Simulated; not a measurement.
# Ge2BaAl2, r2SCAN: a self-consistent calculation at fixed positions

Program: an electronic-structure code (development build), plane waves with its own PAW datasets. The cell is strained, with displaced atoms. It was generated, and needn't be a real material.

## Input

Lengths are in Å, energies in eV and positions fractional. Keys for the starting density, mixing and convergence are left out.

```yaml
crystal:
  lattice:
    - [-0.052042, 4.101127, -0.029733]
    - [4.211031, -0.052042, -0.006109]
    - [2.089314, 2.072333, -6.602971]
  atoms:
    - { symbol: Ge, position: [0.317286, 0.3408, 0.239358] }
    - { symbol: Ge, position: [0.598541, 0.619763, 0.761216] }
    - { symbol: Ba, position: [0.993567, 0.991566, 0.999894] }
    - { symbol: Al, position: [0.801324, 0.283474, 0.473203] }
    - { symbol: Al, position: [0.243011, 0.769526, 0.471925] }
kpoints:
  mp_grid: { grid: [5, 5, 3], shift: [0.5, 0.0, 0.0] }
magnetization:
  spin_polarized: false
scf:
  occupations: { method: fermi_dirac }
  lower_state_search: "off"
hamiltonian:
  pseudopotentials: { kind: paw }
  xc: r2scan
basis:
  ecutwfc: 500
```

## Result

- Free energy: -15652.2630 eV per cell, -3130.4526 eV per atom (its zero depends on the PAW datasets)
- Energy extrapolated to zero smearing: -15652.2473 eV per cell
- Valence electrons: 44
- k-points at the start of the run: 38
- Spin: not polarised

Electrons near each atom are the smooth valence density's integral over a sphere (radii in Å: Ge 1.40, Ba 1.40, Al 1.40). The spheres may overlap, only waves up to 11 Å⁻¹ are summed, and the values aren't ionic charges.

| Atom | Electrons |
|---|---|
| Ge 1 | 13.26 |
| Ge 2 | 12.94 |
| Ba 3 | 7.41 |
| Al 4 | 2.10 |
| Al 5 | 2.04 |

Long-wave Fourier components of the smooth valence density, as the integral over the cell of the density times exp(-iG·r), in electrons:

| h k l | d, Å | Re | Im |
|---|---|---|---|
| 0 0 1 | 6.585 | 5.21 | -0.71 |
| 0 1 1 | 4.014 | -12.8 | -1.94 |
| 0 1 0 | 4.006 | -9.18 | -1.50 |
| 1 0 1 | 3.931 | -12.9 | -4.53 |
| 1 0 0 | 3.898 | -8.13 | -3.57 |
| 0 0 2 | 3.292 | -15.1 | 0.52 |
| 0 1 2 | 3.043 | 13.8 | 1.49 |
| 0 1 -1 | 3.034 | 17.6 | 1.91 |
| 1 0 2 | 3.018 | 13.5 | 2.88 |
| 1 -1 0 | 2.975 | 21.6 | 2.67 |
| 1 0 -1 | 2.975 | 16.8 | 3.92 |
| 1 1 1 | 2.901 | 19.4 | 7.40 |
| 1 -1 1 | 2.719 | 4.70 | 0.22 |
| 1 -1 -1 | 2.703 | 4.32 | 0.08 |

This state isn't known to be the ground state.
